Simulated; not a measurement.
# Sn2PrNi2, a composed functional: a self-consistent calculation at fixed positions

Program: an electronic-structure code (development build), plane waves with its own PAW datasets. The cell is strained, with displaced atoms. It was generated, and needn't be a real material.

## Input

Lengths are in Å, energies in eV and positions fractional. Keys for the starting density, mixing and convergence are left out.

```yaml
crystal:
  lattice:
    - [0.135657, 4.503731, 0.169298]
    - [4.462932, 0.135657, 0.014948]
    - [2.2822, 2.126085, -5.200004]
  atoms:
    - { symbol: Sn, position: [0.437439, 0.422322, 0.21985] }
    - { symbol: Sn, position: [0.635866, 0.600224, 0.711075] }
    - { symbol: Pr, position: [0.014618, 0.014793, 0.996921], spin: 2.0 }
    - { symbol: Ni, position: [0.725887, 0.177643, 0.507917], spin: 2.0 }
    - { symbol: Ni, position: [0.223379, 0.792113, 0.51203], spin: 2.0 }
kpoints:
  mp_grid: { grid: [4, 5, 4], shift: [0.5, 0.0, 0.5] }
magnetization:
  spin_polarized: true
scf:
  occupations: { method: fermi_dirac }
hamiltonian:
  pseudopotentials: { kind: paw }
  xc: { exchange: r2scan, correlation: pbe }
basis:
  ecutwfc: 500
```

## Result

- Free energy: -30715.2393 eV per cell, -6143.0479 eV per atom (its zero depends on the PAW datasets)
- Energy extrapolated to zero smearing: -30715.1639 eV per cell
- Valence electrons: 77
- k-points at the start of the run: 40
- Spin: collinear
- Total spin moment of the cell: about 2.3 μB

Electrons near each atom are the smooth valence density's integral over a sphere (radii in Å: Sn 1.40, Pr 1.40, Ni 1.38). The spheres may overlap, only waves up to 11 Å⁻¹ are summed, and the values aren't ionic charges. The spin moments are the program's own, from other spheres that don't overlap.

| Atom | Electrons | Spin moment, μB |
|---|---|---|
| Sn 1 | 12.43 | 0.00 |
| Sn 2 | 12.57 | -0.01 |
| Pr 3 | 10.36 | 2.25 |
| Ni 4 | 17.71 | -0.02 |
| Ni 5 | 17.57 | -0.04 |

Long-wave Fourier components of the smooth valence density, as its integral over the cell times exp(-iG·r), in electrons:

| h k l | d, Å | Re | Im |
|---|---|---|---|
| 0 0 1 | 5.281 | -23.8 | 2.10 |
| 1 0 0 | 4.245 | -8.06 | 3.14 |
| 0 1 0 | 4.111 | 1.45 | 1.50 |
| 0 1 1 | 4.101 | -13.6 | -2.45 |
| 1 0 1 | 4.025 | -3.40 | -0.40 |
| 1 1 1 | 3.262 | -3.93 | -7.47 |
| 1 -1 0 | 3.071 | -3.64 | -4.29 |
| 1 0 -1 | 2.875 | 13.3 | -4.82 |
| 1 1 0 | 2.848 | 34.9 | 3.61 |
| 0 1 -1 | 2.767 | 4.13 | -4.33 |
| 0 1 2 | 2.758 | 27.2 | 4.14 |
| 1 -1 -1 | 2.713 | 27.4 | 3.46 |
| 1 1 2 | 2.708 | 22.3 | 1.59 |
| 1 0 2 | 2.676 | 16.3 | 2.23 |

This state isn't known to be the ground state. An open f shell has many self-consistent states, and a run often ends in a higher one.
